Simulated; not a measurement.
# Ir4Sb4S4, PBE: a self-consistent calculation at fixed positions

Program: an electronic-structure code (development build), plane waves with its own PAW datasets. The cell is strained, with displaced atoms. It was generated, and needn't be a real material.

## Input

Lengths are in Å, energies in eV and positions fractional. Keys for the starting density, mixing and convergence are left out.

```yaml
crystal:
  lattice:
    - [5.903587, -0.055452, 0.038325]
    - [-0.055452, 6.049391, -0.118132]
    - [0.038325, -0.118132, 6.211389]
  atoms:
    - { symbol: Ir, position: [0.990693, 0.257337, 0.001104] }
    - { symbol: Ir, position: [0.011467, 0.729204, 0.500023] }
    - { symbol: Ir, position: [0.505113, 0.262989, 0.503163] }
    - { symbol: Ir, position: [0.503053, 0.746832, 0.001036] }
    - { symbol: Sb, position: [0.375518, 0.623725, 0.376844] }
    - { symbol: Sb, position: [0.625178, 0.372933, 0.874915] }
    - { symbol: Sb, position: [0.114215, 0.633693, 0.882484] }
    - { symbol: Sb, position: [0.885574, 0.374119, 0.366119] }
    - { symbol: S, position: [0.62094, 0.879154, 0.627567] }
    - { symbol: S, position: [0.378833, 0.13079, 0.126073] }
    - { symbol: S, position: [0.882178, 0.863226, 0.120477] }
    - { symbol: S, position: [0.130037, 0.129952, 0.619665] }
kpoints:
  mp_grid: { grid: [3, 3, 3], shift: [0.0, 0.0, 0.0] }
magnetization:
  spin_polarized: false
scf:
  occupations: { method: fermi_dirac }
  lower_state_search: "off"
hamiltonian:
  pseudopotentials: { kind: paw }
  xc: pbe
basis:
  ecutwfc: 420
```

## Result

- Free energy: -77290.4938 eV per cell, -6440.8745 eV per atom (its zero depends on the PAW datasets)
- Energy extrapolated to zero smearing: -77290.4923 eV per cell
- Valence electrons: 152
- k-points at the start of the run: 14
- Spin: not polarised

Electrons near each atom are the smooth valence density's integral over a sphere (radii in Å: Ir 1.40, Sb 1.40, S 1.32). The spheres may overlap, only waves up to 11 Å⁻¹ are summed, and the values aren't ionic charges.

| Atom | Electrons |
|---|---|
| Ir 1 | 16.29 |
| Ir 2 | 16.34 |
| Ir 3 | 16.28 |
| Ir 4 | 16.24 |
| Sb 5 | 13.51 |
| Sb 6 | 13.50 |
| Sb 7 | 13.46 |
| Sb 8 | 13.58 |
| S 9 | 5.33 |
| S 10 | 5.36 |
| S 11 | 5.42 |
| S 12 | 5.36 |

Long-wave Fourier components of the smooth valence density, as its integral over the cell times exp(-iG·r), in electrons:

| h k l | d, Å | Re | Im |
|---|---|---|---|
| 0 0 1 | 6.207 | 0.82 | -0.69 |
| 0 1 0 | 6.045 | -26.5 | 0.07 |
| 1 0 0 | 5.902 | 0.94 | 0.34 |
| 0 1 -1 | 4.416 | 1.75 | -0.49 |
| 1 0 1 | 4.304 | 0.06 | 1.55 |
| 1 -1 0 | 4.262 | -17.5 | -0.82 |
| 1 0 -1 | 4.252 | 1.58 | 3.72 |
| 0 1 1 | 4.250 | 1.45 | 1.69 |
| 1 1 0 | 4.185 | 14.2 | 0.29 |
| 1 -1 1 | 3.574 | 11.1 | 25.8 |
| 1 1 -1 | 3.499 | 9.78 | -27.0 |
| 1 -1 -1 | 3.456 | -10.5 | 24.3 |
| 1 1 1 | 3.442 | -10.1 | -25.9 |
| 0 0 2 | 3.104 | 41.6 | 24.5 |

This state isn't known to be the ground state.
